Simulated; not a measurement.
# Pt4Si4, a composed functional: a self-consistent calculation at fixed positions

Program: an electronic-structure code (development build), plane waves with its own PAW datasets. The cell matches entry 9008940 of the Crystallography Open Database, at 1.019 times its volume per atom.

## Input

Lengths are in Å, energies in eV and positions fractional. Keys for the starting density, mixing and convergence are left out.

```yaml
crystal:
  lattice:
    - [5.969203, 0.0, 0.0]
    - [0.0, 5.630089, 0.0]
    - [0.0, 0.0, 3.625596]
  atoms:
    - { symbol: Pt, position: [0.195, 0.01, 0.25] }
    - { symbol: Pt, position: [0.805, 0.99, 0.75] }
    - { symbol: Pt, position: [0.695, 0.49, 0.75] }
    - { symbol: Pt, position: [0.305, 0.51, 0.25] }
    - { symbol: Si, position: [0.59, 0.195, 0.25] }
    - { symbol: Si, position: [0.41, 0.805, 0.75] }
    - { symbol: Si, position: [0.09, 0.305, 0.75] }
    - { symbol: Si, position: [0.91, 0.695, 0.25] }
kpoints:
  mp_grid: { grid: [3, 3, 5], shift: [0.0, 0.0, 0.0] }
magnetization:
  spin_polarized: false
scf:
  occupations: { method: fermi_dirac }
  lower_state_search: "off"
hamiltonian:
  pseudopotentials: { kind: paw }
  xc: { exchange: { slater: 0.88, rpbe: 0.12 }, correlation: pbe }
basis:
  ecutwfc: 420
```

## Result

- Free energy: -51205.0420 eV per cell, -6400.6302 eV per atom (its zero depends on the PAW datasets)
- Energy extrapolated to zero smearing: -51205.0040 eV per cell
- Valence electrons: 88
- k-points at the start of the run: 12
- Spin: not polarised

Electrons near each atom are the smooth valence density's integral over a sphere (radii in Å: Pt 1.40, Si 1.40). The spheres may overlap, only waves up to 11 Å⁻¹ are summed, and the values aren't ionic charges.

| Atom | Electrons |
|---|---|
| Pt 1 | 17.25 |
| Pt 2 | 17.25 |
| Pt 3 | 17.25 |
| Pt 4 | 17.25 |
| Si 5 | 3.63 |
| Si 6 | 3.63 |
| Si 7 | 3.63 |
| Si 8 | 3.63 |

Long-wave Fourier components of the smooth valence density, as its integral over the cell times exp(-iG·r), in electrons:

| h k l | d, Å | Re | Im |
|---|---|---|---|
| 1 1 0 | 4.096 | 16.0 | 0.00 |
| 1 -1 0 | 4.096 | 16.0 | 0.00 |
| 1 0 1 | 3.099 | -39.4 | 0.00 |
| 1 0 -1 | 3.099 | 39.4 | 0.00 |
| 2 0 0 | 2.985 | -31.5 | 0.00 |
| 0 2 0 | 2.815 | 37.8 | 0.00 |
| 1 1 1 | 2.715 | 1.39 | 0.00 |
| 1 1 -1 | 2.715 | -1.39 | 0.00 |
| 1 -1 1 | 2.715 | -1.39 | 0.00 |
| 1 -1 -1 | 2.715 | 1.39 | 0.00 |
| 2 1 0 | 2.637 | -3.61 | 0.00 |
| 2 -1 0 | 2.637 | 3.61 | 0.00 |
| 1 2 0 | 2.546 | -3.53 | 0.00 |
| 1 -2 0 | 2.546 | 3.53 | 0.00 |

This state isn't known to be the ground state.
